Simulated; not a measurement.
# I2SbAgCl6, PBE: a self-consistent calculation at fixed positions

Program: an electronic-structure code (development build), plane waves with its own PAW datasets. The cell is a known structure type with other elements put in, at an estimated volume. It was generated, and needn't be a real material.

## Input

Lengths are in Å, energies in eV and positions fractional. Keys for the starting density, mixing and convergence are left out.

```yaml
crystal:
  lattice:
    - [0.0, 5.318865, 5.318865]
    - [5.318865, 0.0, 5.318865]
    - [5.318865, 5.318865, 0.0]
  atoms:
    - { symbol: I, position: [0.25, 0.25, 0.25] }
    - { symbol: I, position: [0.75, 0.75, 0.75] }
    - { symbol: Sb, position: [0.0, 0.0, 0.0] }
    - { symbol: Ag, position: [0.5, 0.5, 0.5] }
    - { symbol: Cl, position: [0.75373, 0.24627, 0.24627] }
    - { symbol: Cl, position: [0.24627, 0.75373, 0.24627] }
    - { symbol: Cl, position: [0.24627, 0.75373, 0.75373] }
    - { symbol: Cl, position: [0.75373, 0.24627, 0.75373] }
    - { symbol: Cl, position: [0.24627, 0.24627, 0.75373] }
    - { symbol: Cl, position: [0.75373, 0.75373, 0.24627] }
kpoints:
  mp_grid: { grid: [3, 3, 3], shift: [0.0, 0.0, 0.0] }
magnetization:
  spin_polarized: false
scf:
  occupations: { method: fermi_dirac }
  lower_state_search: "off"
hamiltonian:
  pseudopotentials: { kind: paw }
  xc: pbe
basis:
  ecutwfc: 420
```

## Result

- Free energy: -35579.9376 eV per cell, -3557.9938 eV per atom (its zero depends on the PAW datasets)
- Energy extrapolated to zero smearing: -35579.6841 eV per cell
- Valence electrons: 110
- k-points at the start of the run: 4
- Spin: not polarised

Electrons near each atom are the smooth valence density's integral over a sphere (radii in Å: I 1.40, Sb 1.40, Ag 1.40, Cl 1.28). The spheres may overlap, only waves up to 11 Å⁻¹ are summed, and the values aren't ionic charges.

| Atom | Electrons |
|---|---|
| I 1 | 14.83 |
| I 2 | 14.83 |
| Sb 3 | 12.75 |
| Ag 4 | 17.79 |
| Cl 5 | 6.12 |
| Cl 6 | 6.12 |
| Cl 7 | 6.12 |
| Cl 8 | 6.12 |
| Cl 9 | 6.12 |
| Cl 10 | 6.12 |

Long-wave Fourier components of the smooth valence density, as its integral over the cell times exp(-iG·r), in electrons:

| h k l | d, Å | Re | Im |
|---|---|---|---|
| 0 0 1 | 6.142 | -3.45 | 0.00 |
| 0 1 0 | 6.142 | -3.45 | 0.00 |
| 1 0 0 | 6.142 | -3.45 | 0.00 |
| 1 1 1 | 6.142 | -3.45 | 0.00 |
| 0 1 1 | 5.319 | 11.4 | 0.00 |
| 1 0 1 | 5.319 | 11.4 | 0.00 |
| 1 1 0 | 5.319 | 11.4 | 0.00 |
| 0 1 -1 | 3.761 | 39.1 | 0.00 |
| 1 0 -1 | 3.761 | 39.1 | 0.00 |
| 1 1 2 | 3.761 | 39.1 | 0.00 |
| 1 -1 0 | 3.761 | 39.1 | 0.00 |
| 1 2 1 | 3.761 | 39.1 | 0.00 |
| 2 1 1 | 3.761 | 39.1 | 0.00 |
| 0 1 2 | 3.207 | -4.19 | 0.00 |

This state isn't known to be the ground state.
